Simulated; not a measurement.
# Pd5Sr, a composed functional: a self-consistent calculation at fixed positions

Program: an electronic-structure code (development build), plane waves with its own PAW datasets. The cell matches entry 1523822 of the Crystallography Open Database, at 1.026 times its volume per atom.

## Input

Lengths are in Å, energies in eV and positions fractional. Keys for the starting density, mixing and convergence are left out.

```yaml
crystal:
  lattice:
    - [2.729002, 4.726767, 0.0]
    - [-2.729002, 4.726767, 0.0]
    - [0.0, 0.0, 4.454361]
  atoms:
    - { symbol: Pd, position: [0.3333, 0.3334, 0.0] }
    - { symbol: Pd, position: [0.6666, 0.6667, 0.0] }
    - { symbol: Pd, position: [0.5, 0.5, 0.5] }
    - { symbol: Pd, position: [0.5, 0.0, 0.5] }
    - { symbol: Pd, position: [0.0, 0.5, 0.5] }
    - { symbol: Sr, position: [0.0, 0.0, 0.0] }
kpoints:
  mp_grid: { grid: [4, 4, 4], shift: [0.0, 0.0, 0.5] }
magnetization:
  spin_polarized: false
scf:
  occupations: { method: gaussian, width: 0.2623 }
  lower_state_search: "off"
hamiltonian:
  pseudopotentials: { kind: paw }
  xc: { exchange: slater, correlation: pbe }
basis:
  ecutwfc: 420
```

## Result

- Free energy: -37367.0817 eV per cell, -6227.8469 eV per atom (its zero depends on the PAW datasets)
- Energy extrapolated to zero smearing: -37366.9723 eV per cell
- Valence electrons: 100
- k-points at the start of the run: 14
- Spin: not polarised

Electrons near each atom are the smooth valence density's integral over a sphere (radii in Å: Pd 1.40, Sr 1.40). The spheres may overlap, only waves up to 11 Å⁻¹ are summed, and the values aren't ionic charges.

| Atom | Electrons |
|---|---|
| Pd 1 | 17.21 |
| Pd 2 | 17.21 |
| Pd 3 | 17.25 |
| Pd 4 | 17.25 |
| Pd 5 | 17.25 |
| Sr 6 | 8.03 |

Long-wave Fourier components of the smooth valence density, as its integral over the cell times exp(-iG·r), in electrons:

| h k l | d, Å | Re | Im |
|---|---|---|---|
| 1 0 0 | 4.727 | -22.9 | 0.00 |
| 0 1 0 | 4.727 | -22.9 | 0.00 |
| 1 1 0 | 4.727 | -22.9 | 0.00 |
| 0 0 1 | 4.454 | -7.86 | 0.00 |
| 0 1 1 | 3.242 | 5.00 | 0.00 |
| 0 1 -1 | 3.242 | 5.00 | 0.00 |
| 1 0 1 | 3.242 | 5.00 | 0.00 |
| 1 0 -1 | 3.242 | 5.00 | 0.00 |
| 1 1 1 | 3.242 | 5.01 | 0.00 |
| 1 1 -1 | 3.242 | 5.01 | 0.00 |
| 1 -1 0 | 2.729 | 14.6 | 0.01 |
| 2 1 0 | 2.729 | 14.6 | 0.01 |
| 1 2 0 | 2.729 | 14.6 | -0.01 |
| 2 0 0 | 2.363 | 21.5 | -0.01 |

This state isn't known to be the ground state.
